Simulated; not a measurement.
# Ce2C4, a composed functional +U: a self-consistent calculation at fixed positions

Program: an electronic-structure code (development build), plane waves with its own PAW datasets. The cell is strained, with displaced atoms. It was generated, and needn't be a real material.

## Input

Lengths are in Å, energies in eV and positions fractional. Keys for the starting density, mixing and convergence are left out.

```yaml
crystal:
  lattice:
    - [-1.894841, 1.930419, 3.210451]
    - [3.812982, -0.021549, 0.026832]
    - [1.851743, 5.769063, -3.222958]
  atoms:
    - { symbol: Ce, position: [0.0147, 0.021979, 0.006147] }
    - { symbol: Ce, position: [0.513945, 0.995723, 0.507434] }
    - { symbol: C, position: [0.103399, 0.407861, 0.294889] }
    - { symbol: C, position: [0.571704, 0.38428, 0.779897] }
    - { symbol: C, position: [0.398827, 0.635537, 0.188961] }
    - { symbol: C, position: [0.887939, 0.561903, 0.710579] }
kpoints:
  mp_grid: { grid: [5, 5, 3], shift: [0.0, 0.0, 0.5] }
magnetization:
  spin_polarized: false
scf:
  occupations: { method: fermi_dirac }
hamiltonian:
  pseudopotentials: { kind: paw }
  xc: { exchange: { slater: 0.13, pbe: 0.87 }, correlation: pbesol }
  hubbard:
    projectors: all-electron-ortho-atomic
    sites: [{ species: Ce, l: f, u_eff: 6.96 }]
basis:
  ecutwfc: 420
```

## Result

- Free energy: -14105.5286 eV per cell, -2350.9214 eV per atom (its zero depends on the PAW datasets)
- Energy extrapolated to zero smearing: -14105.4299 eV per cell
- Valence electrons: 40
- k-points at the start of the run: 38
- Spin: not polarised

Electrons near each atom are the smooth valence density's integral over a sphere (radii in Å: Ce 1.40, C 1.06). The spheres may overlap, only waves up to 11 Å⁻¹ are summed, and the values aren't ionic charges.

| Atom | Electrons |
|---|---|
| Ce 1 | 9.26 |
| Ce 2 | 9.25 |
| C 3 | 4.20 |
| C 4 | 4.32 |
| C 5 | 4.21 |
| C 6 | 4.29 |

Eigenvalues of the Hubbard occupation matrices (for one spin):

- Ce 1 4f: 0.01 0.01 0.01 0.01 0.01 0.01 0.39
- Ce 2 4f: 0.01 0.01 0.01 0.01 0.01 0.01 0.40

Long-wave Fourier components of the smooth valence density, as its integral over the cell times exp(-iG·r), in electrons:

| h k l | d, Å | Re | Im |
|---|---|---|---|
| 0 0 1 | 6.621 | 0.14 | 0.31 |
| 1 0 0 | 3.751 | -0.41 | -0.38 |
| 0 0 2 | 3.311 | 1.66 | -1.61 |
| 1 -1 0 | 3.305 | -0.86 | 1.22 |
| 0 1 0 | 3.303 | 2.24 | -0.80 |
| 1 0 1 | 3.301 | 2.49 | -2.17 |
| 0 1 1 | 3.298 | 1.34 | -0.84 |
| 1 -1 -1 | 3.263 | 1.82 | 0.05 |
| 1 0 -1 | 3.227 | 13.0 | -0.40 |
| 1 -1 1 | 2.724 | 16.0 | 0.14 |
| 0 1 -1 | 2.701 | -0.82 | 0.35 |
| 0 1 2 | 2.694 | 15.6 | -0.20 |
| 1 -1 -2 | 2.654 | 0.31 | 0.56 |
| 1 0 2 | 2.516 | 0.27 | 0.53 |

This state isn't known to be the ground state.
